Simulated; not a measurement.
# Br6Mn2Cs2, a composed functional: a self-consistent calculation at fixed positions

Program: an electronic-structure code (development build), plane waves with its own PAW datasets. The cell is a known structure type with other elements put in, at an estimated volume. It was generated, and needn't be a real material.

## Input

Lengths are in Å, energies in eV and positions fractional. Keys for the starting density, mixing and convergence are left out.

```yaml
crystal:
  lattice:
    - [3.77872426, 6.54494135, 0.0]
    - [-3.77872426, 6.54494135, 0.0]
    - [0.0, 0.0, 6.27516997]
  atoms:
    - { symbol: Br, position: [0.163, 0.163, 0.25] }
    - { symbol: Br, position: [0.837, 0.326, 0.75] }
    - { symbol: Br, position: [0.674, 0.163, 0.25] }
    - { symbol: Br, position: [0.837, 0.837, 0.75] }
    - { symbol: Br, position: [0.163, 0.674, 0.25] }
    - { symbol: Br, position: [0.326, 0.837, 0.75] }
    - { symbol: Mn, position: [0.0, 0.0, 0.0] }
    - { symbol: Mn, position: [0.0, 0.0, 0.5] }
    - { symbol: Cs, position: [0.3333, 0.3334, 0.75] }
    - { symbol: Cs, position: [0.6666, 0.6667, 0.25] }
kpoints:
  mp_grid: { grid: [3, 3, 3], shift: [0.0, 0.0, 0.0] }
magnetization:
  spin_polarized: false
scf:
  occupations: { method: fermi_dirac }
  lower_state_search: "off"
hamiltonian:
  pseudopotentials: { kind: paw }
  xc: { exchange: { slater: 0.19, pbe: 0.81 }, correlation: lda }
basis:
  ecutwfc: 420
```

## Result

- Free energy: -35998.6343 eV per cell, -3599.8634 eV per atom (its zero depends on the PAW datasets)
- Energy extrapolated to zero smearing: -35998.4542 eV per cell
- Valence electrons: 90
- k-points at the start of the run: 8
- Spin: not polarised

Electrons near each atom are the smooth valence density's integral over a sphere (radii in Å: Br 1.40, Mn 1.40, Cs 1.40). The spheres may overlap, only waves up to 11 Å⁻¹ are summed, and the values aren't ionic charges.

| Atom | Electrons |
|---|---|
| Br 1 | 6.10 |
| Br 2 | 6.10 |
| Br 3 | 6.10 |
| Br 4 | 6.10 |
| Br 5 | 6.10 |
| Br 6 | 6.10 |
| Mn 7 | 14.12 |
| Mn 8 | 14.12 |
| Cs 9 | 6.69 |
| Cs 10 | 6.69 |

Long-wave Fourier components of the smooth valence density, as its integral over the cell times exp(-iG·r), in electrons:

| h k l | d, Å | Re | Im |
|---|---|---|---|
| 0 1 0 | 6.545 | 27.3 | 0.00 |
| 1 0 0 | 6.545 | 27.3 | 0.00 |
| 1 1 0 | 6.545 | 27.3 | 0.00 |
| 0 1 1 | 4.530 | 1.35 | 0.00 |
| 0 1 -1 | 4.530 | -1.35 | 0.00 |
| 1 0 1 | 4.530 | 1.35 | 0.00 |
| 1 0 -1 | 4.530 | -1.35 | 0.00 |
| 1 1 1 | 4.530 | -1.35 | 0.00 |
| 1 1 -1 | 4.530 | 1.35 | 0.00 |
| 1 -1 0 | 3.779 | 23.8 | 0.01 |
| 1 2 0 | 3.779 | 23.8 | 0.00 |
| 2 1 0 | 3.779 | 23.8 | 0.00 |
| 0 2 0 | 3.272 | 8.31 | 0.00 |
| 2 0 0 | 3.272 | 8.31 | 0.00 |

This state isn't known to be the ground state.
